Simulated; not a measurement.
# F6K2Rh, a composed functional: a self-consistent calculation at fixed positions

Program: an electronic-structure code (development build), plane waves with its own PAW datasets. The cell is a known structure type with other elements put in, at an estimated volume. It was generated, and needn't be a real material.

## Input

Lengths are in Å, energies in eV and positions fractional. Keys for the starting density, mixing and convergence are left out.

```yaml
crystal:
  lattice:
    - [5.723286, 0.0, 0.0]
    - [-2.861643, 4.956513, 0.0]
    - [0.0, 0.0, 4.597967]
  atoms:
    - { symbol: F, position: [0.1626, 0.8374, 0.226] }
    - { symbol: F, position: [0.1626, 0.3252, 0.226] }
    - { symbol: F, position: [0.6748, 0.8374, 0.226] }
    - { symbol: F, position: [0.8374, 0.1626, 0.774] }
    - { symbol: F, position: [0.3252, 0.1626, 0.774] }
    - { symbol: F, position: [0.8374, 0.6748, 0.774] }
    - { symbol: K, position: [0.3333, 0.6667, 0.7088] }
    - { symbol: K, position: [0.6667, 0.3333, 0.2912] }
    - { symbol: Rh, position: [0.0, 0.0, 0.0] }
kpoints:
  mp_grid: { grid: [4, 4, 4], shift: [0.0, 0.0, 0.0] }
magnetization:
  spin_polarized: false
scf:
  occupations: { method: tetrahedron }
  lower_state_search: "off"
hamiltonian:
  pseudopotentials: { kind: paw }
  xc: { exchange: b88, correlation: pbe }
basis:
  ecutwfc: 420
```

## Result

- Free energy: -14366.3560 eV per cell, -1596.2618 eV per atom (its zero depends on the PAW datasets)
- Valence electrons: 77
- k-points at the start of the run: 24
- Spin: not polarised

Electrons near each atom are the smooth valence density's integral over a sphere (radii in Å: F 0.96, K 1.40, Rh 1.40). The spheres may overlap, only waves up to 11 Å⁻¹ are summed, and the values aren't ionic charges.

| Atom | Electrons |
|---|---|
| F 1 | 6.71 |
| F 2 | 6.71 |
| F 3 | 6.71 |
| F 4 | 6.71 |
| F 5 | 6.71 |
| F 6 | 6.71 |
| K 7 | 7.83 |
| K 8 | 7.83 |
| Rh 9 | 17.05 |

Long-wave Fourier components of the smooth valence density, as its integral over the cell times exp(-iG·r), in electrons:

| h k l | d, Å | Re | Im |
|---|---|---|---|
| 0 1 0 | 4.957 | 14.4 | 0.00 |
| 1 0 0 | 4.957 | 14.4 | 0.00 |
| 1 -1 0 | 4.957 | 14.4 | 0.00 |
| 0 0 1 | 4.598 | 15.7 | 0.00 |
| 0 1 1 | 3.371 | 13.7 | 0.00 |
| 0 1 -1 | 3.371 | 13.7 | 0.00 |
| 1 0 1 | 3.371 | 13.7 | 0.00 |
| 1 0 -1 | 3.371 | 13.7 | 0.00 |
| 1 -1 1 | 3.371 | 13.7 | 0.00 |
| 1 -1 -1 | 3.371 | 13.7 | 0.00 |
| 1 1 0 | 2.862 | 9.07 | 0.00 |
| 1 -2 0 | 2.862 | 9.07 | 0.00 |
| 2 -1 0 | 2.862 | 9.07 | 0.00 |
| 0 2 0 | 2.478 | -9.87 | 0.00 |

This state isn't known to be the ground state.
